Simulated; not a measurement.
# Rh2Cu4, a composed functional: a self-consistent calculation at fixed positions

Program: an electronic-structure code (development build), plane waves with its own PAW datasets. The cell is a known structure type with other elements put in, at an estimated volume. It was generated, and needn't be a real material.

## Input

Lengths are in Å, energies in eV and positions fractional. Keys for the starting density, mixing and convergence are left out.

```yaml
crystal:
  lattice:
    - [5.130686, 0.0, 0.0]
    - [0.0, 5.130686, 0.0]
    - [0.0, 0.0, 3.397176]
  atoms:
    - { symbol: Rh, position: [0.0, 0.0, 0.0] }
    - { symbol: Rh, position: [0.5, 0.5, 0.5] }
    - { symbol: Cu, position: [0.3051, 0.3051, 0.0] }
    - { symbol: Cu, position: [0.1949, 0.8051, 0.5] }
    - { symbol: Cu, position: [0.6949, 0.6949, 0.0] }
    - { symbol: Cu, position: [0.8051, 0.1949, 0.5] }
kpoints:
  mp_grid: { grid: [2, 2, 3], shift: [0, 0, 0] }
magnetization:
  spin_polarized: false
scf:
  occupations: { method: gaussian, width: 0.2102 }
hamiltonian:
  pseudopotentials: { kind: paw }
  xc: { preset: r2scan0, exx: 0.359 }
basis:
  ecutwfc: 500
```

## Result

The hybrid ran on the mesh above. Its free energy and density were then corrected to a 4×4×5 mesh, by adding the change that an r2SCAN run showed between the two meshes.

- Free energy: -39330.3050 eV per cell, -6555.0508 eV per atom (its zero depends on the PAW datasets)
- Valence electrons: 110
- k-points at the start of the run: 6
- Spin: not polarised

Electrons near each atom are the smooth valence density's integral over a sphere (radii in Å: Rh 1.40, Cu 1.40). The spheres may overlap, only waves up to 11 Å⁻¹ are summed, and the values aren't ionic charges.

| Atom | Electrons |
|---|---|
| Rh 1 | 16.99 |
| Rh 2 | 16.99 |
| Cu 3 | 19.11 |
| Cu 4 | 19.11 |
| Cu 5 | 19.11 |
| Cu 6 | 19.11 |

Long-wave Fourier components of the smooth valence density, as its integral over the cell times exp(-iG·r), in electrons:

| h k l | d, Å | Re | Im |
|---|---|---|---|
| 1 1 0 | 3.628 | 31.9 | 0.00 |
| 1 -1 0 | 3.628 | 31.9 | 0.00 |
| 0 1 1 | 2.833 | 1.05 | 0.00 |
| 0 1 -1 | 2.833 | 1.05 | 0.00 |
| 1 0 1 | 2.833 | 1.05 | 0.00 |
| 1 0 -1 | 2.833 | 1.05 | 0.00 |
| 0 2 0 | 2.565 | -23.0 | 0.00 |
| 2 0 0 | 2.565 | -23.0 | 0.00 |
| 1 1 1 | 2.480 | -46.9 | 0.00 |
| 1 1 -1 | 2.480 | -46.9 | 0.00 |
| 1 -1 1 | 2.480 | 46.9 | 0.00 |
| 1 -1 -1 | 2.480 | 46.9 | 0.00 |
| 1 2 0 | 2.295 | 30.3 | 0.00 |
| 1 -2 0 | 2.295 | -30.3 | 0.00 |

This state isn't known to be the ground state.
